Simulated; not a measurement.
# Sr2Ir4, r2SCAN: a self-consistent calculation at fixed positions

Program: an electronic-structure code (development build), plane waves with its own PAW datasets. The cell is a known structure type with other elements put in, at an estimated volume. It was generated, and needn't be a real material.

## Input

Lengths are in Å, energies in eV and positions fractional. Keys for the starting density, mixing and convergence are left out.

```yaml
crystal:
  lattice:
    - [0.0, 3.871689, 3.871689]
    - [3.871689, 0.0, 3.871689]
    - [3.871689, 3.871689, 0.0]
  atoms:
    - { symbol: Sr, position: [0.0, 0.0, 0.0] }
    - { symbol: Sr, position: [0.25, 0.25, 0.25] }
    - { symbol: Ir, position: [0.625, 0.625, 0.625] }
    - { symbol: Ir, position: [0.125, 0.625, 0.625] }
    - { symbol: Ir, position: [0.625, 0.625, 0.125] }
    - { symbol: Ir, position: [0.625, 0.125, 0.625] }
kpoints:
  mp_grid: { grid: [4, 4, 4], shift: [0.0, 0.0, 0.0] }
magnetization:
  spin_polarized: false
scf:
  occupations: { method: fermi_dirac, width: 0.0231 }
  lower_state_search: "off"
hamiltonian:
  pseudopotentials: { kind: paw }
  xc: r2scan
basis:
  ecutwfc: 500
```

## Result

- Free energy: -54907.0060 eV per cell, -9151.1677 eV per atom (its zero depends on the PAW datasets)
- Energy extrapolated to zero smearing: -54906.9994 eV per cell
- Valence electrons: 88
- k-points at the start of the run: 8
- Spin: not polarised

Electrons near each atom are the smooth valence density's integral over a sphere (radii in Å: Sr 1.40, Ir 1.40). The spheres may overlap, only waves up to 11 Å⁻¹ are summed, and the values aren't ionic charges.

| Atom | Electrons |
|---|---|
| Sr 1 | 8.20 |
| Sr 2 | 8.20 |
| Ir 3 | 16.00 |
| Ir 4 | 16.00 |
| Ir 5 | 16.00 |
| Ir 6 | 16.00 |

Long-wave Fourier components of the smooth valence density, as its integral over the cell times exp(-iG·r), in electrons:

| h k l | d, Å | Re | Im |
|---|---|---|---|
| 0 0 1 | 4.471 | -12.0 | 12.0 |
| 0 1 0 | 4.471 | -12.0 | 12.0 |
| 1 0 0 | 4.471 | -12.0 | 12.0 |
| 1 1 1 | 4.471 | -12.0 | -12.0 |
| 0 1 -1 | 2.738 | 8.00 | 0.00 |
| 1 0 -1 | 2.738 | 8.00 | 0.00 |
| 1 1 2 | 2.738 | 8.00 | 0.00 |
| 1 2 1 | 2.738 | 8.00 | 0.00 |
| 1 -1 0 | 2.738 | 8.00 | 0.00 |
| 2 1 1 | 2.738 | 8.00 | 0.00 |
| 0 1 2 | 2.335 | 13.7 | 13.7 |
| 0 2 1 | 2.335 | 13.7 | 13.7 |
| 1 0 2 | 2.335 | 13.7 | 13.7 |
| 1 2 2 | 2.335 | 13.7 | -13.7 |

This state isn't known to be the ground state.
